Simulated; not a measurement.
# La2Fe2As2O2, r2SCAN: a self-consistent calculation at fixed positions

Program: an electronic-structure code (development build), plane waves with its own PAW datasets. The cell is disordered. It was generated, and needn't be a real material.

## Input

Lengths are in Å, energies in eV and positions fractional. Keys for the starting density, mixing and convergence are left out.

```yaml
crystal:
  lattice:
    - [5.495925, -0.061714, 0.957324]
    - [0.005747, 5.114067, -0.320823]
    - [0.310021, 0.372174, 5.3205]
  atoms:
    - { symbol: La, position: [0.154355, 0.78226, 0.079627] }
    - { symbol: La, position: [0.102132, 0.322218, 0.625073] }
    - { symbol: Fe, position: [0.586867, 0.424084, 0.930032] }
    - { symbol: Fe, position: [0.535153, 0.048466, 0.296747] }
    - { symbol: As, position: [0.601636, 0.987067, 0.733269] }
    - { symbol: As, position: [0.739915, 0.463173, 0.329664] }
    - { symbol: O, position: [0.48383, 0.629664, 0.618202] }
    - { symbol: O, position: [0.21562, 0.282407, 0.081725] }
kpoints:
  mp_grid: { grid: [4, 4, 4], shift: [0.0, 0.5, 0.5] }
magnetization:
  spin_polarized: false
scf:
  occupations: { method: fermi_dirac }
  lower_state_search: "off"
hamiltonian:
  pseudopotentials: { kind: paw }
  xc: r2scan
basis:
  ecutwfc: 500
```

## Result

- Free energy: -32365.7831 eV per cell, -4045.7229 eV per atom (its zero depends on the PAW datasets)
- Energy extrapolated to zero smearing: -32365.6251 eV per cell
- Valence electrons: 96
- k-points at the start of the run: 32
- Spin: not polarised

Electrons near each atom are the smooth valence density's integral over a sphere (radii in Å: La 1.40, Fe 1.40, As 1.40, O 0.95). The spheres may overlap, only waves up to 11 Å⁻¹ are summed, and the values aren't ionic charges.

| Atom | Electrons |
|---|---|
| La 1 | 8.27 |
| La 2 | 8.22 |
| Fe 3 | 15.65 |
| Fe 4 | 15.50 |
| As 5 | 14.18 |
| As 6 | 14.23 |
| O 7 | 5.65 |
| O 8 | 5.60 |

Long-wave Fourier components of the smooth valence density, as its integral over the cell times exp(-iG·r), in electrons:

| h k l | d, Å | Re | Im |
|---|---|---|---|
| 1 0 0 | 5.432 | -31.2 | 14.5 |
| 0 0 1 | 5.202 | 3.26 | -3.34 |
| 0 1 0 | 5.123 | -5.31 | -13.5 |
| 1 0 1 | 4.274 | 0.37 | -10.5 |
| 1 -1 0 | 3.770 | -12.0 | -8.41 |
| 1 1 0 | 3.685 | -5.91 | -3.02 |
| 0 1 1 | 3.673 | -8.69 | -1.21 |
| 0 1 -1 | 3.628 | -2.23 | -2.44 |
| 1 0 -1 | 3.391 | -1.81 | -2.66 |
| 1 -1 1 | 3.295 | -10.1 | -2.19 |
| 1 1 1 | 3.269 | 9.15 | 10.1 |
| 1 -1 -1 | 2.857 | 25.7 | -18.8 |
| 1 1 -1 | 2.799 | 15.0 | 1.90 |
| 2 0 0 | 2.716 | 7.85 | -31.1 |

This state isn't known to be the ground state.
